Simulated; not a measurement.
# Pt2Pb2, a composed functional: a self-consistent calculation at fixed positions

Program: an electronic-structure code (development build), plane waves with its own PAW datasets. The cell is a crystal's, with a point defect. It was generated, and needn't be a real material.

## Input

Lengths are in Å, energies in eV and positions fractional. Keys for the starting density, mixing and convergence are left out.

```yaml
crystal:
  lattice:
    - [4.415092, 0.089845, 0.045518]
    - [-2.129738, 3.702182, 0.006895]
    - [0.058447, 0.043968, 5.627504]
  atoms:
    - { symbol: Pt, position: [0.002755, 0.009192, 0.016732] }
    - { symbol: Pb, position: [0.954156, 0.948935, 0.508218] }
    - { symbol: Pt, position: [0.326006, 0.680353, 0.275884] }
    - { symbol: Pb, position: [0.635218, 0.340885, 0.745366] }
kpoints:
  mp_grid: { grid: [5, 5, 3], shift: [0.5, 0.5, 0.5] }
magnetization:
  spin_polarized: false
scf:
  occupations: { method: fermi_dirac }
  lower_state_search: "off"
hamiltonian:
  pseudopotentials: { kind: paw }
  xc: { exchange: b88, correlation: pbe }
basis:
  ecutwfc: 420
```

## Result

- Free energy: -49025.3021 eV per cell, -12256.3255 eV per atom (its zero depends on the PAW datasets)
- Energy extrapolated to zero smearing: -49025.2749 eV per cell
- Valence electrons: 64
- k-points at the start of the run: 38
- Spin: not polarised

Electrons near each atom are the smooth valence density's integral over a sphere (radii in Å: Pt 1.40, Pb 1.40). The spheres may overlap, only waves up to 11 Å⁻¹ are summed, and the values aren't ionic charges.

| Atom | Electrons |
|---|---|
| Pt 1 | 16.90 |
| Pb 2 | 12.28 |
| Pt 3 | 16.84 |
| Pb 4 | 12.14 |

Long-wave Fourier components of the smooth valence density, as its integral over the cell times exp(-iG·r), in electrons:

| h k l | d, Å | Re | Im |
|---|---|---|---|
| 0 0 1 | 5.626 | 1.22 | -4.98 |
| 1 0 0 | 3.871 | 9.89 | -2.31 |
| 0 1 0 | 3.744 | 11.1 | 6.18 |
| 1 -1 0 | 3.735 | 11.5 | 1.72 |
| 1 0 1 | 3.228 | -11.4 | -1.78 |
| 1 0 -1 | 3.152 | 20.7 | -0.18 |
| 0 1 1 | 3.139 | 21.2 | -4.85 |
| 1 -1 1 | 3.126 | 20.9 | 3.37 |
| 1 -1 -1 | 3.098 | -11.6 | -4.44 |
| 0 1 -1 | 3.096 | -11.5 | -4.30 |
| 0 0 2 | 2.813 | 0.34 | 0.08 |
| 1 0 2 | 2.304 | 22.7 | 0.87 |
| 0 1 2 | 2.266 | 16.0 | -4.02 |
| 1 -1 2 | 2.257 | 16.3 | -4.24 |

This state isn't known to be the ground state.
